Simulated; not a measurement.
# H2Cr2Sr, LDA +U: a self-consistent calculation at fixed positions

Program: an electronic-structure code (development build), plane waves with its own PAW datasets. The cell is a known structure type with other elements put in, at an estimated volume. It was generated, and needn't be a real material.

## Input

Lengths are in Å, energies in eV and positions fractional. Keys for the starting density, mixing and convergence are left out.

```yaml
crystal:
  lattice:
    - [2.2199977, 3.8451441, 0.0]
    - [-2.2199977, 3.8451441, 0.0]
    - [0.0, 0.0, 4.63239857]
  atoms:
    - { symbol: H, position: [0.3333, 0.3334, 0.0976] }
    - { symbol: H, position: [0.6667, 0.6666, 0.9024] }
    - { symbol: Cr, position: [0.3333, 0.3334, 0.4589] }
    - { symbol: Cr, position: [0.6667, 0.6666, 0.5411] }
    - { symbol: Sr, position: [0.0, 0.0, 0.0] }
  symmetry: { detect: false, time_reversal: true }
kpoints:
  mp_grid: { grid: [5, 5, 4], shift: [0.0, 0.0, 0.0] }
magnetization:
  spin_polarized: true
scf:
  occupations: { method: fermi_dirac, width: 0.1252 }
  lower_state_search: "off"
hamiltonian:
  pseudopotentials: { kind: paw }
  xc: lda
  hubbard:
    projectors: all-electron-ortho-atomic
    sites: [{ species: Cr, l: d, u_eff: 3.57 }]
basis:
  ecutwfc: 420
```

## Result

- Free energy: -10116.1928 eV per cell, -2023.2386 eV per atom (its zero depends on the PAW datasets)
- Energy extrapolated to zero smearing: -10116.1456 eV per cell
- Valence electrons: 40
- k-points at the start of the run: 51
- Spin: collinear
- Total spin moment of the cell: about 0.0 μB

Electrons near each atom are the smooth valence density's integral over a sphere (radii in Å: H 0.66, Cr 1.40, Sr 1.40). The spheres may overlap, only waves up to 11 Å⁻¹ are summed, and the values aren't ionic charges. The spin moments are the program's own, from other spheres that don't overlap.

| Atom | Electrons | Spin moment, μB |
|---|---|---|
| H 1 | 0.66 | 0.03 |
| H 2 | 0.66 | -0.03 |
| Cr 3 | 13.29 | -2.70 |
| Cr 4 | 13.29 | 2.70 |
| Sr 5 | 8.07 | 0.00 |

Long-wave Fourier components of the smooth valence density, as its integral over the cell times exp(-iG·r), in electrons:

| h k l | d, Å | Re | Im |
|---|---|---|---|
| 0 0 1 | 4.632 | -14.1 | 0.00 |
| 0 1 0 | 3.845 | -5.68 | 0.00 |
| 1 0 0 | 3.845 | -5.67 | 0.00 |
| 1 1 0 | 3.845 | -5.67 | 0.00 |
| 0 1 1 | 2.959 | 8.08 | 0.00 |
| 0 1 -1 | 2.959 | 17.8 | 0.00 |
| 1 0 1 | 2.959 | 8.07 | 0.00 |
| 1 0 -1 | 2.959 | 17.8 | 0.00 |
| 1 1 1 | 2.959 | 17.8 | 0.00 |
| 1 1 -1 | 2.959 | 8.07 | 0.00 |
| 0 0 2 | 2.316 | 17.1 | 0.00 |
| 1 -1 0 | 2.220 | 18.9 | 0.00 |
| 1 2 0 | 2.220 | 18.9 | 0.00 |
| 2 1 0 | 2.220 | 18.9 | 0.00 |

This state isn't known to be the ground state.
